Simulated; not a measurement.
# Ca4Bi2, PBE: a self-consistent calculation at fixed positions

Program: an electronic-structure code (development build), plane waves with its own PAW datasets. The cell matches entry 9008354 of the Crystallography Open Database, at 1.009 times its volume per atom.

## Input

Lengths are in Å, energies in eV and positions fractional. Keys for the starting density, mixing and convergence are left out.

```yaml
crystal:
  lattice:
    - [0.0, 4.733907, 0.0]
    - [4.733907, 0.0, 0.0]
    - [2.366954, 2.366954, -8.294367]
  atoms:
    - { symbol: Ca, position: [0.5, 0.0, 0.0] }
    - { symbol: Ca, position: [0.0, 0.5, 0.0] }
    - { symbol: Ca, position: [0.334, 0.334, 0.332] }
    - { symbol: Ca, position: [0.666, 0.666, 0.668] }
    - { symbol: Bi, position: [0.14, 0.14, 0.72] }
    - { symbol: Bi, position: [0.86, 0.86, 0.28] }
kpoints:
  mp_grid: { grid: [4, 4, 2], shift: [0.5, 0.5, 0.0] }
magnetization:
  spin_polarized: false
scf:
  occupations: { method: fermi_dirac }
  lower_state_search: "off"
hamiltonian:
  pseudopotentials: { kind: paw }
  xc: pbe
basis:
  ecutwfc: 420
```

## Result

- Free energy: -32065.0462 eV per cell, -5344.1744 eV per atom (its zero depends on the PAW datasets)
- Energy extrapolated to zero smearing: -32065.0247 eV per cell
- Valence electrons: 70
- k-points at the start of the run: 12
- Spin: not polarised

Electrons near each atom are the smooth valence density's integral over a sphere (radii in Å: Ca 1.40, Bi 1.40). The spheres may overlap, only waves up to 11 Å⁻¹ are summed, and the values aren't ionic charges.

| Atom | Electrons |
|---|---|
| Ca 1 | 8.49 |
| Ca 2 | 8.49 |
| Ca 3 | 8.40 |
| Ca 4 | 8.40 |
| Bi 5 | 13.03 |
| Bi 6 | 13.03 |

Long-wave Fourier components of the smooth valence density, as its integral over the cell times exp(-iG·r), in electrons:

| h k l | d, Å | Re | Im |
|---|---|---|---|
| 0 0 1 | 8.294 | 4.10 | 0.00 |
| 0 1 1 | 4.552 | 6.73 | 0.00 |
| 0 1 0 | 4.552 | 6.74 | 0.00 |
| 1 0 0 | 4.552 | 6.74 | 0.00 |
| 1 0 1 | 4.552 | 6.73 | 0.00 |
| 0 0 2 | 4.147 | -12.7 | 0.00 |
| 0 1 2 | 3.596 | -3.98 | 0.00 |
| 0 1 -1 | 3.596 | -3.98 | 0.00 |
| 1 0 2 | 3.596 | -3.98 | 0.00 |
| 1 0 -1 | 3.596 | -3.98 | 0.00 |
| 1 1 1 | 3.347 | 17.9 | 0.00 |
| 1 -1 0 | 3.347 | 17.9 | 0.00 |
| 1 1 0 | 3.104 | -20.1 | 0.00 |
| 1 -1 -1 | 3.104 | -20.1 | 0.00 |

This state isn't known to be the ground state.
